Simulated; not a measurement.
# Tm2Pd2, PBE: a self-consistent calculation at fixed positions

Program: an electronic-structure code (development build), plane waves with its own PAW datasets. The cell is a known structure type with other elements put in, then strained and with its atoms displaced. It was generated, and needn't be a real material.

## Input

Lengths are in Å, energies in eV and positions fractional. Keys for the starting density, mixing and convergence are left out.

```yaml
crystal:
  lattice:
    - [3.506178, -0.032475, -0.107225]
    - [1.801178, -5.27066, 0.321142]
    - [0.134545, 0.317553, -4.459162]
  atoms:
    - { symbol: Tm, position: [0.141562, 0.712278, 0.753976] }
    - { symbol: Tm, position: [0.866533, 0.283724, 0.241256] }
    - { symbol: Pd, position: [0.399739, 0.140914, 0.753575] }
    - { symbol: Pd, position: [0.581745, 0.844749, 0.235114] }
kpoints:
  mp_grid: { grid: [6, 4, 4], shift: [0.0, 0.5, 0.0] }
magnetization:
  spin_polarized: false
scf:
  occupations: { method: fermi_dirac }
  lower_state_search: "off"
hamiltonian:
  pseudopotentials: { kind: paw }
  xc: pbe
basis:
  ecutwfc: 420
```

## Result

- Free energy: -39771.0356 eV per cell, -9942.7589 eV per atom (its zero depends on the PAW datasets)
- Energy extrapolated to zero smearing: -39770.6408 eV per cell
- Valence electrons: 82
- k-points at the start of the run: 48
- Spin: not polarised

Electrons near each atom are the smooth valence density's integral over a sphere (radii in Å: Tm 1.40, Pd 1.40). The spheres may overlap, only waves up to 11 Å⁻¹ are summed, and the values aren't ionic charges.

| Atom | Electrons |
|---|---|
| Tm 1 | 21.00 |
| Tm 2 | 20.99 |
| Pd 3 | 17.47 |
| Pd 4 | 17.46 |

Long-wave Fourier components of the smooth valence density, as its integral over the cell times exp(-iG·r), in electrons:

| h k l | d, Å | Re | Im |
|---|---|---|---|
| 0 1 0 | 5.213 | 9.70 | 0.72 |
| 0 0 1 | 4.419 | 3.25 | 0.09 |
| 0 1 -1 | 3.636 | 13.2 | -0.28 |
| 1 1 0 | 3.344 | -3.56 | -2.70 |
| 1 0 0 | 3.294 | 0.59 | -1.77 |
| 0 1 1 | 3.156 | -11.7 | 0.76 |
| 1 0 1 | 2.784 | 34.4 | 0.76 |
| 1 1 1 | 2.685 | -31.4 | -1.24 |
| 1 1 -1 | 2.648 | 30.2 | -0.25 |
| 0 2 0 | 2.607 | -32.0 | -1.19 |
| 1 0 -1 | 2.518 | -32.4 | 0.57 |
| 1 2 0 | 2.498 | -31.1 | -0.80 |
| 1 -1 0 | 2.436 | -25.7 | 0.91 |
| 0 2 -1 | 2.400 | -31.0 | -1.13 |

This state isn't known to be the ground state.
